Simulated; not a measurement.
# Ba2FeMoP6, a composed functional: a self-consistent calculation at fixed positions

Program: an electronic-structure code (development build), plane waves with its own PAW datasets. The cell is a known structure type with other elements put in, at an estimated volume. It was generated, and needn't be a real material.

## Input

Lengths are in Å, energies in eV and positions fractional. Keys for the starting density, mixing and convergence are left out.

```yaml
crystal:
  lattice:
    - [0.0, 4.539005, 4.539005]
    - [4.539005, 0.0, 4.539005]
    - [4.539005, 4.539005, 0.0]
  atoms:
    - { symbol: Ba, position: [0.25, 0.25, 0.25] }
    - { symbol: Ba, position: [0.75, 0.75, 0.75] }
    - { symbol: Fe, position: [0.5, 0.5, 0.5] }
    - { symbol: Mo, position: [0.0, 0.0, 0.0] }
    - { symbol: P, position: [0.7568, 0.2432, 0.2432] }
    - { symbol: P, position: [0.2432, 0.7568, 0.2432] }
    - { symbol: P, position: [0.2432, 0.7568, 0.7568] }
    - { symbol: P, position: [0.7568, 0.2432, 0.7568] }
    - { symbol: P, position: [0.2432, 0.2432, 0.7568] }
    - { symbol: P, position: [0.7568, 0.7568, 0.2432] }
kpoints:
  mp_grid: { grid: [2, 2, 2], shift: [0, 0, 0] }
magnetization:
  spin_polarized: false
scf:
  occupations: { method: fermi_dirac }
hamiltonian:
  pseudopotentials: { kind: paw }
  xc:
    exchange: pbe
    correlation: pbe
    exx: [{ coeff: 0.378, omega: 0.6 }, { coeff: 0.103 }]
basis:
  ecutwfc: 420
```

## Result

The hybrid ran on the mesh above. Its free energy and density were then corrected to a 4×4×4 mesh, by adding the change that a PBE run showed between the two meshes.

- Free energy: -25886.0523 eV per cell, -2588.6052 eV per atom (its zero depends on the PAW datasets)
- Valence electrons: 80
- k-points at the start of the run: 3
- Spin: not polarised

Electrons near each atom are the smooth valence density's integral over a sphere (radii in Å: Ba 1.40, Fe 1.40, Mo 1.40, P 1.39). The spheres may overlap, only waves up to 11 Å⁻¹ are summed, and the values aren't ionic charges.

| Atom | Electrons |
|---|---|
| Ba 1 | 7.45 |
| Ba 2 | 7.45 |
| Fe 3 | 16.13 |
| Mo 4 | 13.79 |
| P 5 | 4.73 |
| P 6 | 4.73 |
| P 7 | 4.73 |
| P 8 | 4.73 |
| P 9 | 4.73 |
| P 10 | 4.73 |

Long-wave Fourier components of the smooth valence density, as its integral over the cell times exp(-iG·r), in electrons:

| h k l | d, Å | Re | Im |
|---|---|---|---|
| 1 1 1 | 5.241 | -1.96 | 0.00 |
| 0 0 1 | 5.241 | -1.96 | 0.00 |
| 0 1 0 | 5.241 | -1.96 | 0.00 |
| 1 0 0 | 5.241 | -1.96 | 0.00 |
| 0 1 1 | 4.539 | 18.7 | 0.00 |
| 1 0 1 | 4.539 | 18.7 | 0.00 |
| 1 1 0 | 4.539 | 18.7 | 0.00 |
| 0 1 -1 | 3.210 | 23.7 | 0.00 |
| 1 0 -1 | 3.210 | 23.7 | 0.00 |
| 1 1 2 | 3.210 | 23.7 | 0.00 |
| 1 2 1 | 3.210 | 23.7 | 0.00 |
| 1 -1 0 | 3.210 | 23.7 | 0.00 |
| 2 1 1 | 3.210 | 23.7 | 0.00 |
| 0 2 1 | 2.737 | -4.04 | 0.00 |

This state isn't known to be the ground state.
